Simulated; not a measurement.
# RhLiO2, PBEsol with spin-orbit coupling: a self-consistent calculation at fixed positions

Program: an electronic-structure code (development build), plane waves with its own PAW datasets. The cell is strained, with displaced atoms. It was generated, and needn't be a real material.

## Input

Lengths are in Å, energies in eV and positions fractional. Keys for the starting density, mixing and convergence are left out.

```yaml
crystal:
  lattice:
    - [3.177261, -0.041172, -0.093207]
    - [-1.624286, 2.662089, 0.074117]
    - [-1.747631, 0.95123, 4.431386]
  atoms:
    - { symbol: Rh, position: [0.977166, 0.965444, 0.006108], spin: 1, spin_axis: [-0.35977, 0.19582, 0.91226] }
    - { symbol: Li, position: [0.438403, 0.455039, 0.457463] }
    - { symbol: O, position: [0.179873, 0.739401, 0.771626] }
    - { symbol: O, position: [0.793266, 0.261605, 0.244836] }
kpoints:
  mp_grid: { grid: [7, 7, 4], shift: [0.5, 0.0, 0.5] }
magnetization:
  noncollinear: true
  spin_orbit: true
scf:
  occupations: { method: cold, width: 0.0851 }
hamiltonian:
  pseudopotentials: { kind: paw_fr }
  xc: pbesol
basis:
  ecutwfc: 420
```

## Result

- Free energy: -7664.6664 eV per cell, -1916.1666 eV per atom (its zero depends on the PAW datasets)
- Energy extrapolated to zero smearing: -7664.6664 eV per cell
- Valence electrons: 32
- k-points at the start of the run: 196
- Spin: spinor wavefunctions, with every site's spin moment under 0.01 μB

Electrons near each atom are the smooth valence density's integral over a sphere (radii in Å: Rh 1.40, Li 1.40, O 0.95). The spheres may overlap, only waves up to 11 Å⁻¹ are summed, and the values aren't ionic charges.

| Atom | Electrons |
|---|---|
| Rh 1 | 16.72 |
| Li 2 | 3.79 |
| O 3 | 5.65 |
| O 4 | 5.71 |

Long-wave Fourier components of the smooth valence density, as the integral over the cell of the density times exp(-iG·r), in electrons:

| h k l | d, Å | Re | Im |
|---|---|---|---|
| 0 0 1 | 4.369 | 12.0 | -1.17 |
| 1 -1 -1 | 2.727 | 5.07 | -0.46 |
| 1 0 0 | 2.612 | 10.5 | 0.91 |
| 0 1 0 | 2.578 | 6.87 | 1.47 |
| 1 0 -1 | 2.526 | 3.60 | 0.90 |
| 1 -1 0 | 2.479 | 3.25 | -1.12 |
| 0 1 1 | 2.467 | 2.51 | 2.90 |
| 0 0 2 | 2.184 | 2.38 | 0.91 |
| 1 -1 -2 | 2.177 | 14.9 | 0.50 |
| 1 0 1 | 2.037 | 13.8 | 1.81 |
| 0 1 -1 | 2.035 | 14.1 | 2.05 |
| 1 0 -2 | 1.918 | 1.95 | 1.06 |
| 0 1 2 | 1.880 | 4.54 | -0.15 |
| 1 -1 1 | 1.839 | 5.62 | -1.12 |

This state isn't known to be the ground state.
